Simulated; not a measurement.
# Al2BrS4, a composed functional: a self-consistent calculation at fixed positions

Program: an electronic-structure code (development build), plane waves with its own PAW datasets. The cell is a known structure type with other elements put in, then strained and with its atoms displaced. It was generated, and needn't be a real material.

## Input

Lengths are in Å, energies in eV and positions fractional. Keys for the starting density, mixing and convergence are left out.

```yaml
crystal:
  lattice:
    - [-0.015601, 5.473081, 0.078785]
    - [5.523324, -0.015601, 0.021414]
    - [2.733844, 2.655094, -5.156963]
  atoms:
    - { symbol: Al, position: [0.515, 0.498424, 0.961042] }
    - { symbol: Br, position: [0.013192, 0.976817, 0.014148] }
    - { symbol: Al, position: [0.767945, 0.235439, 0.530955] }
    - { symbol: S, position: [0.390863, 0.423578, 0.747825] }
    - { symbol: S, position: [0.578666, 0.102157, 0.283292] }
    - { symbol: S, position: [0.859707, 0.837362, 0.745055] }
    - { symbol: S, position: [0.154764, 0.636293, 0.232923] }
kpoints:
  mp_grid: { grid: [4, 4, 4], shift: [0.0, 0.5, 0.0] }
magnetization:
  spin_polarized: false
scf:
  occupations: { method: fermi_dirac }
  lower_state_search: "off"
hamiltonian:
  pseudopotentials: { kind: paw }
  xc: { exchange: r2scan, correlation: pbe }
basis:
  ecutwfc: 500
```

## Result

- Free energy: -7497.4526 eV per cell, -1071.0647 eV per atom (its zero depends on the PAW datasets)
- Energy extrapolated to zero smearing: -7497.3994 eV per cell
- Valence electrons: 37
- k-points at the start of the run: 32
- Spin: not polarised

Electrons near each atom are the smooth valence density's integral over a sphere (radii in Å: Al 1.40, Br 1.40, S 1.32). The spheres may overlap, only waves up to 11 Å⁻¹ are summed, and the values aren't ionic charges.

| Atom | Electrons |
|---|---|
| Al 1 | 2.84 |
| Br 2 | 6.21 |
| Al 3 | 1.95 |
| S 4 | 5.56 |
| S 5 | 5.27 |
| S 6 | 5.51 |
| S 7 | 5.39 |

Long-wave Fourier components of the smooth valence density, as its integral over the cell times exp(-iG·r), in electrons:

| h k l | d, Å | Re | Im |
|---|---|---|---|
| 0 0 1 | 5.205 | 4.36 | 0.39 |
| 1 0 0 | 4.901 | 1.27 | 0.25 |
| 0 1 0 | 4.895 | 2.57 | 1.74 |
| 0 1 1 | 4.863 | 1.29 | -0.27 |
| 1 0 1 | 4.787 | 1.83 | -2.51 |
| 1 -1 0 | 3.898 | 4.12 | -0.77 |
| 1 1 1 | 3.876 | 4.24 | 0.63 |
| 1 1 0 | 3.148 | 3.73 | 10.9 |
| 1 -1 -1 | 3.143 | 4.40 | -11.7 |
| 1 -1 1 | 3.098 | 3.69 | 10.2 |
| 1 1 2 | 3.071 | 3.56 | -10.8 |
| 1 0 -1 | 2.969 | 4.11 | -1.00 |
| 0 1 -1 | 2.949 | 2.19 | 2.70 |
| 0 1 2 | 2.928 | 3.97 | -0.89 |

This state isn't known to be the ground state.
